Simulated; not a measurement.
# Ge2Mn2Ca, a composed functional: a self-consistent calculation at fixed positions

Program: an electronic-structure code (development build), plane waves with its own PAW datasets. The cell matches entry 7222693 of the Crystallography Open Database, at 1.045 times its volume per atom.

## Input

Lengths are in Å, energies in eV and positions fractional. Keys for the starting density, mixing and convergence are left out.

```yaml
crystal:
  lattice:
    - [0.0, 4.231599, 0.0]
    - [4.231599, 0.0, 0.0]
    - [2.1158, 2.1158, -5.52036]
  atoms:
    - { symbol: Ge, position: [0.381, 0.381, 0.238] }
    - { symbol: Ge, position: [0.619, 0.619, 0.762] }
    - { symbol: Mn, position: [0.75, 0.25, 0.5] }
    - { symbol: Mn, position: [0.25, 0.75, 0.5] }
    - { symbol: Ca, position: [0.0, 0.0, 0.0] }
kpoints:
  mp_grid: { grid: [3, 3, 2], shift: [0, 0, 0] }
magnetization:
  spin_polarized: false
scf:
  occupations: { method: fermi_dirac }
hamiltonian:
  pseudopotentials: { kind: paw }
  xc:
    exchange: hjs_pbesol
    correlation: pbesol
    exx: { coeff: 0.233, omega: 0.19 }
basis:
  ecutwfc: 420
```

## Result

The hybrid ran on the mesh above. Its free energy and density were then corrected to a 5×5×3 mesh, by adding the change that a PBEsol run showed between the two meshes.

- Free energy: -18079.8731 eV per cell, -3615.9746 eV per atom (its zero depends on the PAW datasets)
- Valence electrons: 68
- k-points at the start of the run: 8
- Spin: not polarised

Electrons near each atom are the smooth valence density's integral over a sphere (radii in Å: Ge 1.40, Mn 1.40, Ca 1.40). The spheres may overlap, only waves up to 11 Å⁻¹ are summed, and the values aren't ionic charges.

| Atom | Electrons |
|---|---|
| Ge 1 | 13.10 |
| Ge 2 | 13.10 |
| Mn 3 | 14.33 |
| Mn 4 | 14.33 |
| Ca 5 | 8.36 |

Long-wave Fourier components of the smooth valence density, as its integral over the cell times exp(-iG·r), in electrons:

| h k l | d, Å | Re | Im |
|---|---|---|---|
| 0 0 1 | 5.520 | -16.8 | 0.00 |
| 0 1 0 | 3.951 | -9.48 | 0.00 |
| 1 0 0 | 3.951 | -9.48 | 0.00 |
| 0 1 1 | 3.951 | -9.47 | 0.00 |
| 1 0 1 | 3.951 | -9.47 | 0.00 |
| 1 1 1 | 2.992 | 4.20 | 0.00 |
| 1 -1 0 | 2.992 | 4.20 | 0.00 |
| 0 1 2 | 2.777 | 16.7 | 0.00 |
| 0 1 -1 | 2.777 | 16.7 | 0.00 |
| 1 0 2 | 2.777 | 16.7 | 0.00 |
| 1 0 -1 | 2.777 | 16.7 | 0.00 |
| 0 0 2 | 2.760 | 6.49 | 0.00 |
| 1 1 0 | 2.631 | 25.2 | 0.00 |
| 1 1 2 | 2.631 | 25.2 | 0.00 |

This state isn't known to be the ground state.
